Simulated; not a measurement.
# SnC6, a composed functional: a self-consistent calculation at fixed positions

Program: an electronic-structure code (development build), plane waves with its own PAW datasets. The cell is a crystal's, with a point defect. It was generated, and needn't be a real material.

## Input

Lengths are in Å, energies in eV and positions fractional. Keys for the starting density, mixing and convergence are left out.

```yaml
crystal:
  lattice:
    - [2.451344, 4.028827, 0.113512]
    - [-2.260117, 3.918421, 0.03451]
    - [-2.25351, 1.345435, 4.368203]
  atoms:
    - { symbol: Sn, position: [0.979372, 0.002242, 0.030038] }
    - { symbol: C, position: [0.399217, 0.545585, 0.242014] }
    - { symbol: C, position: [0.004077, 0.197353, 0.228019] }
    - { symbol: C, position: [0.798558, 0.75063, 0.278197] }
    - { symbol: C, position: [0.554934, 0.45624, 0.725077] }
    - { symbol: C, position: [0.013516, 0.813683, 0.761862] }
    - { symbol: C, position: [0.216478, 0.243708, 0.751289] }
kpoints:
  mp_grid: { grid: [5, 5, 4], shift: [0.5, 0.0, 0.5] }
magnetization:
  spin_polarized: false
scf:
  occupations: { method: fermi_dirac, width: 0.0349 }
  lower_state_search: "off"
hamiltonian:
  pseudopotentials: { kind: paw }
  xc:
    exchange: { pbe: { weight: 1.0, kappa: 1.193, mu: 0.17 } }
    correlation: lyp
total_charge: 1
basis:
  ecutwfc: 420
```

## Result

- Free energy: -7445.3228 eV per cell, -1063.6175 eV per atom (its zero depends on the PAW datasets)
- Energy extrapolated to zero smearing: -7445.3151 eV per cell
- Valence electrons: 37
- k-points at the start of the run: 50
- Spin: not polarised

Electrons near each atom are the smooth valence density's integral over a sphere (radii in Å: Sn 1.40, C 1.06). The spheres may overlap, only waves up to 11 Å⁻¹ are summed, and the values aren't ionic charges.

| Atom | Electrons |
|---|---|
| Sn 1 | 14.62 |
| C 2 | 3.29 |
| C 3 | 3.66 |
| C 4 | 3.39 |
| C 5 | 3.20 |
| C 6 | 3.29 |
| C 7 | 3.16 |

Long-wave Fourier components of the smooth valence density, as its integral over the cell times exp(-iG·r), in electrons:

| h k l | d, Å | Re | Im |
|---|---|---|---|
| 0 0 1 | 4.379 | 9.98 | -2.00 |
| 1 0 0 | 3.995 | 12.0 | 0.23 |
| 0 1 1 | 3.788 | 11.6 | -2.15 |
| 1 1 0 | 3.763 | 11.6 | 1.74 |
| 1 1 1 | 3.450 | 7.13 | -0.43 |
| 1 0 -1 | 3.428 | 6.61 | 2.69 |
| 0 1 0 | 3.410 | 6.14 | -0.16 |
| 1 0 1 | 2.631 | 9.60 | -1.37 |
| 0 1 2 | 2.519 | 6.93 | -1.95 |
| 1 1 -1 | 2.488 | 8.21 | 1.59 |
| 2 1 0 | 2.353 | 3.70 | 0.74 |
| 1 -1 -1 | 2.353 | 1.52 | 2.22 |
| 1 2 1 | 2.262 | 1.64 | 0.10 |
| 1 1 2 | 2.227 | 4.04 | -2.94 |

This state isn't known to be the ground state.
